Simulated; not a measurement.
# BaTl2Si2, r2SCAN: a self-consistent calculation at fixed positions

Program: an electronic-structure code (development build), plane waves with its own PAW datasets. The cell is a crystal's, with a point defect. It was generated, and needn't be a real material.

## Input

Lengths are in Å, energies in eV and positions fractional. Keys for the starting density, mixing and convergence are left out.

```yaml
crystal:
  lattice:
    - [0.002874, 4.638488, 0.005085]
    - [4.654486, 0.002874, -0.003359]
    - [2.332679, 2.314628, -5.532087]
  atoms:
    - { symbol: Ba, position: [0.722454, 0.276674, 0.507013] }
    - { symbol: Tl, position: [0.238155, 0.765662, 0.506579] }
    - { symbol: Si, position: [0.40783, 0.36135, 0.239982] }
    - { symbol: Si, position: [0.635464, 0.632939, 0.73428] }
    - { symbol: Tl, position: [0.980247, 0.985073, 0.990479] }
kpoints:
  mp_grid: { grid: [4, 4, 3], shift: [0.5, 0.5, 0.0] }
magnetization:
  spin_polarized: false
scf:
  occupations: { method: fermi_dirac }
  lower_state_search: "off"
hamiltonian:
  pseudopotentials: { kind: paw }
  xc: r2scan
basis:
  ecutwfc: 500
```

## Result

- Free energy: -30155.3793 eV per cell, -6031.0759 eV per atom (its zero depends on the PAW datasets)
- Energy extrapolated to zero smearing: -30155.3339 eV per cell
- Valence electrons: 44
- k-points at the start of the run: 24
- Spin: not polarised

Electrons near each atom are the smooth valence density's integral over a sphere (radii in Å: Ba 1.40, Tl 1.40, Si 1.40). The spheres may overlap, only waves up to 11 Å⁻¹ are summed, and the values aren't ionic charges.

| Atom | Electrons |
|---|---|
| Ba 1 | 7.81 |
| Tl 2 | 11.55 |
| Si 3 | 3.28 |
| Si 4 | 3.42 |
| Tl 5 | 11.23 |

Long-wave Fourier components of the smooth valence density, as its integral over the cell times exp(-iG·r), in electrons:

| h k l | d, Å | Re | Im |
|---|---|---|---|
| 0 0 1 | 5.533 | -7.16 | 1.36 |
| 0 1 1 | 4.293 | 5.87 | -2.52 |
| 0 1 0 | 4.288 | 6.31 | 4.42 |
| 1 0 0 | 4.281 | 5.64 | -2.00 |
| 1 0 1 | 4.274 | 6.77 | 5.46 |
| 1 1 1 | 3.288 | -1.57 | 2.58 |
| 1 -1 0 | 3.284 | -1.03 | -2.82 |
| 0 1 2 | 2.893 | 8.24 | 5.19 |
| 1 0 -1 | 2.890 | 7.83 | 3.64 |
| 0 1 -1 | 2.889 | 8.14 | -3.36 |
| 1 0 2 | 2.884 | 7.67 | -1.96 |
| 1 1 0 | 2.827 | 15.8 | 1.23 |
| 1 -1 -1 | 2.827 | 15.8 | 2.24 |
| 1 1 2 | 2.826 | 15.3 | 1.20 |

This state isn't known to be the ground state.
